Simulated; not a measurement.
# KO3Nb, PBEsol with spin-orbit coupling: a self-consistent calculation at fixed positions

Program: an electronic-structure code (development build), plane waves with its own PAW datasets. The cell is a crystal's, with a point defect. It was generated, and needn't be a real material.

## Input

Lengths are in Å, energies in eV and positions fractional. Keys for the starting density, mixing and convergence are left out.

```yaml
crystal:
  lattice:
    - [4.155972, 0.01242, 0.005654]
    - [0.012243, 4.087553, 0.004502]
    - [-0.001673, 0.004513, 4.150963]
  atoms:
    - { symbol: K, position: [0.868457, 0.020399, 0.888591] }
    - { symbol: O, position: [0.415852, 0.492809, 0.411816] }
    - { symbol: Nb, position: [0.389451, 0.020812, 0.37056], spin: 1, spin_axis: [-0.0004, 0.00109, 1.0] }
    - { symbol: O, position: [0.376139, 0.49933, 0.880741] }
    - { symbol: O, position: [0.866498, 0.46407, 0.405797] }
kpoints:
  mp_grid: { grid: [4, 5, 4], shift: [0.5, 0.0, 0.0] }
magnetization:
  noncollinear: true
  spin_orbit: true
scf:
  occupations: { method: fermi_dirac, width: 0.0418 }
hamiltonian:
  pseudopotentials: { kind: paw_fr }
  xc: pbesol
basis:
  ecutwfc: 420
```

## Result

- Free energy: -7686.2171 eV per cell, -1537.2434 eV per atom (its zero depends on the PAW datasets)
- Energy extrapolated to zero smearing: -7686.2114 eV per cell
- Valence electrons: 40
- k-points at the start of the run: 80
- Spin: spinor wavefunctions
- Total spin moment of the cell: about (0.1, -0.1, 1.3) μB

Electrons near each atom are the smooth valence density's integral over a sphere (radii in Å: K 1.40, O 0.95, Nb 1.40). The spheres may overlap, only waves up to 11 Å⁻¹ are summed, and the values aren't ionic charges. The spin moments are the program's own, under a smooth weight round each atom that overlaps its neighbours', so an atom can show some of a neighbour's spin and they needn't add up to the total.

| Atom | Electrons | Spin moment (x, y, z), μB |
|---|---|---|
| K 1 | 8.02 | 0.01, 0.00, 0.10 |
| O 2 | 5.55 | -0.01, 0.00, -0.10 |
| Nb 3 | 11.24 | 0.08, -0.03, 1.09 |
| O 4 | 5.34 | -0.02, 0.00, -0.29 |
| O 5 | 5.35 | -0.01, 0.00, -0.06 |

Long-wave Fourier components of the smooth valence density, as its integral over the cell times exp(-iG·r), in electrons:

| h k l | d, Å | Re | Im |
|---|---|---|---|
| 1 0 0 | 4.156 | -6.97 | -3.26 |
| 0 0 1 | 4.151 | -5.86 | -4.27 |
| 0 1 0 | 4.088 | -0.39 | -3.41 |
| 1 0 1 | 2.938 | 1.79 | 6.67 |
| 1 0 -1 | 2.936 | 7.14 | -1.45 |
| 1 1 0 | 2.923 | 2.66 | 1.20 |
| 0 1 1 | 2.916 | 2.24 | 1.12 |
| 0 1 -1 | 2.909 | 3.98 | 1.07 |
| 1 -1 0 | 2.905 | 1.63 | 1.67 |
| 1 1 1 | 2.392 | -0.02 | 12.8 |
| 1 1 -1 | 2.387 | 12.0 | 0.41 |
| 1 -1 -1 | 2.381 | 12.4 | 1.43 |
| 1 -1 1 | 2.379 | -0.99 | 12.7 |
| 2 0 0 | 2.078 | 1.71 | 16.0 |

This state isn't known to be the ground state.
